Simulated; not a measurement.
# HoIr2Pt2, PBE: a self-consistent calculation at fixed positions

Program: an electronic-structure code (development build), plane waves with its own PAW datasets. The cell is a known structure type with other elements put in, then strained and with its atoms displaced. It was generated, and needn't be a real material.

## Input

Lengths are in Å, energies in eV and positions fractional. Keys for the starting density, mixing and convergence are left out.

```yaml
crystal:
  lattice:
    - [-0.083044, 4.11491, -0.009671]
    - [4.160054, -0.083044, 0.132762]
    - [1.881147, 2.027395, -4.592604]
  atoms:
    - { symbol: Ho, position: [0.01892, 0.010374, 0.994487] }
    - { symbol: Ir, position: [0.336742, 0.362834, 0.245071] }
    - { symbol: Ir, position: [0.673562, 0.660955, 0.699913] }
    - { symbol: Pt, position: [0.756304, 0.211355, 0.492635] }
    - { symbol: Pt, position: [0.238684, 0.76216, 0.487717] }
kpoints:
  mp_grid: { grid: [5, 5, 4], shift: [0.5, 0.5, 0.5] }
magnetization:
  spin_polarized: false
scf:
  occupations: { method: fermi_dirac }
  lower_state_search: "off"
hamiltonian:
  pseudopotentials: { kind: paw }
  xc: pbe
basis:
  ecutwfc: 420
```

## Result

- Free energy: -60228.1544 eV per cell, -12045.6309 eV per atom (its zero depends on the PAW datasets)
- Energy extrapolated to zero smearing: -60227.7940 eV per cell
- Valence electrons: 91
- k-points at the start of the run: 50
- Spin: not polarised

Electrons near each atom are the smooth valence density's integral over a sphere (radii in Å: Ho 1.40, Ir 1.40, Pt 1.40). The spheres may overlap, only waves up to 11 Å⁻¹ are summed, and the values aren't ionic charges.

| Atom | Electrons |
|---|---|
| Ho 1 | 19.09 |
| Ir 2 | 16.80 |
| Ir 3 | 17.21 |
| Pt 4 | 18.14 |
| Pt 5 | 18.10 |

Long-wave Fourier components of the smooth valence density, as its integral over the cell times exp(-iG·r), in electrons:

| h k l | d, Å | Re | Im |
|---|---|---|---|
| 0 0 1 | 4.647 | -15.3 | -1.85 |
| 0 1 0 | 3.886 | 5.51 | 0.37 |
| 1 0 1 | 3.765 | -5.12 | -4.12 |
| 1 0 0 | 3.757 | 5.14 | -1.48 |
| 0 1 1 | 3.701 | -5.02 | -2.66 |
| 1 -1 0 | 2.982 | 12.1 | 1.54 |
| 1 1 1 | 2.865 | 10.7 | -4.09 |
| 1 -1 1 | 2.567 | 29.6 | -0.42 |
| 0 1 -1 | 2.564 | 23.1 | -4.88 |
| 1 1 0 | 2.487 | 22.4 | 0.33 |
| 1 0 2 | 2.478 | 24.0 | 3.15 |
| 1 0 -1 | 2.471 | 25.4 | -4.78 |
| 1 -1 -1 | 2.455 | 24.3 | -2.67 |
| 0 1 2 | 2.408 | 25.2 | 3.77 |

This state isn't known to be the ground state.
